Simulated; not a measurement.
# OC2NH3, PBE: a self-consistent calculation at fixed positions

Program: an electronic-structure code (development build), plane waves with its own PAW datasets. The system is an isolated atom, molecule or cluster in a periodic box.

## Input

Lengths are in Å, energies in eV and positions fractional. Keys for the starting density, mixing and convergence are left out.

```yaml
crystal:
  lattice:
    - [12.923245, 0.0, 0.0]
    - [0.0, 10.207232, 0.0]
    - [0.0, 0.0, 10.803857]
  atoms:
    - { symbol: O, position: [0.523528788, 0.432612388, 0.402270596] }
    - { symbol: C, position: [0.424457065, 0.450007861, 0.430202871] }
    - { symbol: "N", position: [0.336298952, 0.479114033, 0.442345926] }
    - { symbol: C, position: [0.574866341, 0.469340829, 0.51664009] }
    - { symbol: H, position: [0.547450538, 0.425783787, 0.597729404] }
    - { symbol: H, position: [0.663701048, 0.449190662, 0.511754604] }
    - { symbol: H, position: [0.577168889, 0.574216213, 0.527165771] }
kpoints:
  mp_grid: { grid: [1, 1, 1], shift: [0.0, 0.0, 0.0] }
magnetization:
  spin_polarized: false
scf:
  occupations: { method: fixed }
  lower_state_search: "off"
hamiltonian:
  pseudopotentials: { kind: paw }
  xc: pbe
basis:
  ecutwfc: 420
```

## Result

- Free energy: -1498.5085 eV per cell, -214.0726 eV per atom (its zero depends on the PAW datasets)
- Valence electrons: 22
- k-points at the start of the run: 1
- Spin: not polarised

Electrons near each atom are the smooth valence density's integral over a sphere (radii in Å: O 0.95, C 1.06, N 1.02, H 0.66). The spheres may overlap, only waves up to 11 Å⁻¹ are summed, and the values aren't ionic charges.

| Atom | Electrons |
|---|---|
| O 1 | 5.96 |
| C 2 | 5.13 |
| N 3 | 5.18 |
| C 4 | 4.68 |
| H 5 | 0.94 |
| H 6 | 0.79 |
| H 7 | 0.90 |

Long-wave Fourier components of the smooth valence density, as its integral over the cell times exp(-iG·r), in electrons:

| h k l | d, Å | Re | Im |
|---|---|---|---|
| 1 0 0 | 12.923 | -17.4 | -2.03 |
| 0 0 1 | 10.804 | -19.2 | -5.63 |
| 0 1 0 | 10.207 | -20.1 | -5.21 |
| 1 0 1 | 8.289 | 13.0 | 6.27 |
| 1 0 -1 | 8.289 | 17.2 | -2.81 |
| 1 1 0 | 8.010 | 15.6 | 6.45 |
| 1 -1 0 | 8.010 | 16.0 | -2.41 |
| 0 1 1 | 7.420 | 15.8 | 9.49 |
| 0 1 -1 | 7.420 | 19.4 | -0.72 |
| 2 0 0 | 6.462 | 7.88 | 0.44 |
| 1 1 1 | 6.434 | -9.90 | -9.23 |
| 1 1 -1 | 6.434 | -17.1 | -1.60 |
| 1 -1 1 | 6.434 | -13.5 | -2.39 |
| 1 -1 -1 | 6.434 | -14.3 | 6.32 |

This state isn't known to be the ground state.
